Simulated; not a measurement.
# SBeO4, a composed functional: a self-consistent calculation at fixed positions

Program: an electronic-structure code (development build), plane waves with its own PAW datasets. The cell matches entry 1528540 of the Crystallography Open Database, at 1.040 times its volume per atom.

## Input

Lengths are in Å, energies in eV and positions fractional. Keys for the starting density, mixing and convergence are left out.

```yaml
crystal:
  lattice:
    - [0.0, 4.549677, 0.0]
    - [4.549677, 0.0, 0.0]
    - [2.274839, 2.274839, -3.495854]
  atoms:
    - { symbol: S, position: [0.0, 0.0, 0.0] }
    - { symbol: Be, position: [0.75, 0.25, 0.5] }
    - { symbol: O, position: [0.364, 0.002, 0.74] }
    - { symbol: O, position: [0.998, 0.104, 0.26] }
    - { symbol: O, position: [0.896, 0.258, 0.74] }
    - { symbol: O, position: [0.742, 0.636, 0.26] }
kpoints:
  mp_grid: { grid: [3, 3, 3], shift: [0, 0, 0] }
magnetization:
  spin_polarized: false
scf:
  occupations: { method: fermi_dirac }
hamiltonian:
  pseudopotentials: { kind: paw }
  xc:
    exchange: hjs_pbesol
    correlation: pbesol
    exx: { coeff: 0.274, omega: 0.188 }
basis:
  ecutwfc: 420
```

## Result

The hybrid ran on the mesh above. Its free energy and density were then corrected to a 5×5×5 mesh, by adding the change that a PBEsol run showed between the two meshes.

- Free energy: -3234.7396 eV per cell, -539.1233 eV per atom (its zero depends on the PAW datasets)
- Valence electrons: 32
- k-points at the start of the run: 6
- Spin: not polarised

Electrons near each atom are the smooth valence density's integral over a sphere (radii in Å: S 1.32, Be 1.31, O 0.95). The spheres may overlap, only waves up to 11 Å⁻¹ are summed, and the values aren't ionic charges.

| Atom | Electrons |
|---|---|
| S 1 | 9.33 |
| Be 2 | 5.02 |
| O 3 | 5.98 |
| O 4 | 5.98 |
| O 5 | 5.98 |
| O 6 | 5.98 |

Long-wave Fourier components of the smooth valence density, as its integral over the cell times exp(-iG·r), in electrons:

| h k l | d, Å | Re | Im |
|---|---|---|---|
| 0 1 0 | 3.813 | 8.50 | -5.10 |
| 1 0 0 | 3.813 | 8.50 | 5.10 |
| 0 1 1 | 3.813 | 8.50 | 5.10 |
| 1 0 1 | 3.813 | 8.50 | -5.10 |
| 0 0 1 | 3.496 | 0.87 | 0.00 |
| 1 -1 0 | 3.217 | 3.17 | 0.00 |
| 1 1 1 | 3.217 | 3.17 | 0.00 |
| 1 1 0 | 2.367 | 1.41 | -10.7 |
| 1 -1 1 | 2.367 | 1.41 | -10.7 |
| 1 -1 -1 | 2.367 | 1.41 | 10.7 |
| 1 1 2 | 2.367 | 1.41 | 10.7 |
| 0 2 1 | 2.275 | -5.82 | 0.00 |
| 2 0 1 | 2.275 | -5.82 | 0.00 |
| 0 1 -1 | 2.074 | -3.12 | -2.36 |

This state isn't known to be the ground state.
